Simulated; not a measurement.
# Mo2Rb4O8, PBE: a self-consistent calculation at fixed positions

Program: an electronic-structure code (development build), plane waves with its own PAW datasets. The cell is strained, with displaced atoms. It was generated, and needn't be a real material.

## Input

Lengths are in Å, energies in eV and positions fractional. Keys for the starting density, mixing and convergence are left out.

```yaml
crystal:
  lattice:
    - [0.045784, 6.299737, 0.04865]
    - [6.40685, -3.102931, 0.10268]
    - [3.263469, -0.030158, -7.077125]
  atoms:
    - { symbol: Mo, position: [0.181969, 0.360873, 0.77414] }
    - { symbol: Mo, position: [0.829456, 0.655764, 0.229184] }
    - { symbol: Rb, position: [0.519502, 0.029855, 0.756318] }
    - { symbol: Rb, position: [0.485121, 0.968056, 0.238395] }
    - { symbol: O, position: [0.334543, 0.672119, 0.626844] }
    - { symbol: O, position: [0.65597, 0.317517, 0.38292] }
    - { symbol: O, position: [0.082242, 0.161877, 0.655235] }
    - { symbol: O, position: [0.912978, 0.831847, 0.353803] }
    - { symbol: Rb, position: [0.852284, 0.696809, 0.728907] }
    - { symbol: Rb, position: [0.150531, 0.302191, 0.272111] }
    - { symbol: O, position: [0.373475, 0.277765, 0.924136] }
    - { symbol: O, position: [0.102291, 0.712058, 0.07289] }
    - { symbol: O, position: [0.622007, 0.71811, 0.077769] }
    - { symbol: O, position: [0.900698, 0.278207, 0.921951] }
kpoints:
  mp_grid: { grid: [3, 3, 3], shift: [0.0, 0.5, 0.5] }
magnetization:
  spin_polarized: false
scf:
  occupations: { method: fermi_dirac }
  lower_state_search: "off"
hamiltonian:
  pseudopotentials: { kind: paw }
  xc: pbe
basis:
  ecutwfc: 420
```

## Result

- Free energy: -27529.2980 eV per cell, -1966.3784 eV per atom (its zero depends on the PAW datasets)
- Energy extrapolated to zero smearing: -27529.2980 eV per cell
- Valence electrons: 112
- k-points at the start of the run: 14
- Spin: not polarised

Electrons near each atom are the smooth valence density's integral over a sphere (radii in Å: Mo 1.40, Rb 1.40, O 0.95). The spheres may overlap, only waves up to 11 Å⁻¹ are summed, and the values aren't ionic charges.

| Atom | Electrons |
|---|---|
| Mo 1 | 13.70 |
| Mo 2 | 13.49 |
| Rb 3 | 7.48 |
| Rb 4 | 7.48 |
| O 5 | 5.63 |
| O 6 | 5.52 |
| O 7 | 5.63 |
| O 8 | 5.71 |
| Rb 9 | 7.48 |
| Rb 10 | 7.48 |
| O 11 | 5.66 |
| O 12 | 5.57 |
| O 13 | 5.62 |
| O 14 | 5.61 |

Long-wave Fourier components of the smooth valence density, as its integral over the cell times exp(-iG·r), in electrons:

| h k l | d, Å | Re | Im |
|---|---|---|---|
| 0 0 1 | 7.140 | 7.76 | 0.57 |
| 0 1 0 | 5.891 | -8.13 | 0.55 |
| 0 1 1 | 5.835 | 14.3 | -0.71 |
| 1 0 0 | 5.600 | 9.26 | -0.46 |
| 1 -1 0 | 5.510 | 8.86 | 0.67 |
| 1 -1 -1 | 4.859 | 17.3 | 1.19 |
| 1 0 1 | 4.843 | 17.9 | -0.74 |
| 1 0 -1 | 4.070 | -18.3 | -0.71 |
| 1 -1 1 | 3.992 | -18.3 | 0.37 |
| 0 1 -1 | 3.849 | -20.3 | 0.66 |
| 0 1 2 | 3.803 | 23.5 | -0.96 |
| 0 0 2 | 3.570 | -28.0 | 0.34 |
| 1 1 1 | 3.532 | -9.99 | 0.48 |
| 1 -2 -1 | 3.493 | -9.25 | 0.47 |

This state isn't known to be the ground state.
